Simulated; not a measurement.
# Mg2, PBE: a self-consistent calculation at fixed positions

Program: an electronic-structure code (development build), plane waves with its own PAW datasets. The system is an isolated atom, molecule or cluster in a periodic box.

## Input

Lengths are in Å, energies in eV and positions fractional. Keys for the starting density, mixing and convergence are left out.

```yaml
crystal:
  lattice:
    - [8.099378, 0.0, 0.0]
    - [0.0, 12.211263, 0.0]
    - [0.0, 0.0, 8.72163]
  atoms:
    - { symbol: Mg, position: [0.993245, 0.692503, 0.898975] }
    - { symbol: Mg, position: [0.793044, 0.489399, 0.08427] }
kpoints:
  mp_grid: { grid: [1, 1, 1], shift: [0.0, 0.0, 0.0] }
magnetization:
  spin_polarized: false
scf:
  occupations: { method: fermi_dirac }
  lower_state_search: "off"
hamiltonian:
  pseudopotentials: { kind: paw }
  xc: pbe
basis:
  ecutwfc: 420
```

## Result

- Free energy: -3844.7516 eV per cell, -1922.3758 eV per atom (its zero depends on the PAW datasets)
- Energy extrapolated to zero smearing: -3844.7515 eV per cell
- Valence electrons: 20
- k-points at the start of the run: 1
- Spin: not polarised

Electrons near each atom are the smooth valence density's integral over a sphere (radii in Å: Mg 1.40). The spheres may overlap, only waves up to 11 Å⁻¹ are summed, and the values aren't ionic charges.

| Atom | Electrons |
|---|---|
| Mg 1 | 8.71 |
| Mg 2 | 8.71 |

Long-wave Fourier components of the smooth valence density, as its integral over the cell times exp(-iG·r), in electrons:

| h k l | d, Å | Re | Im |
|---|---|---|---|
| 0 1 0 | 12.211 | -13.0 | 8.38 |
| 0 0 1 | 8.722 | 15.7 | 0.82 |
| 1 0 0 | 8.099 | 11.8 | 9.35 |
| 0 1 1 | 7.097 | -15.8 | 9.05 |
| 0 1 -1 | 7.097 | -5.05 | 3.63 |
| 1 1 0 | 6.750 | -5.35 | -0.54 |
| 1 -1 0 | 6.750 | -5.83 | -17.1 |
| 0 2 0 | 6.106 | 2.12 | -4.65 |
| 1 0 1 | 5.935 | 13.2 | 11.7 |
| 1 0 -1 | 5.935 | 5.05 | 3.60 |
| 1 1 1 | 5.338 | -13.2 | -2.03 |
| 1 1 -1 | 5.338 | 4.70 | 0.22 |
| 1 -1 1 | 5.338 | -3.89 | -13.8 |
| 1 -1 -1 | 5.338 | -5.38 | -13.5 |

This state isn't known to be the ground state.
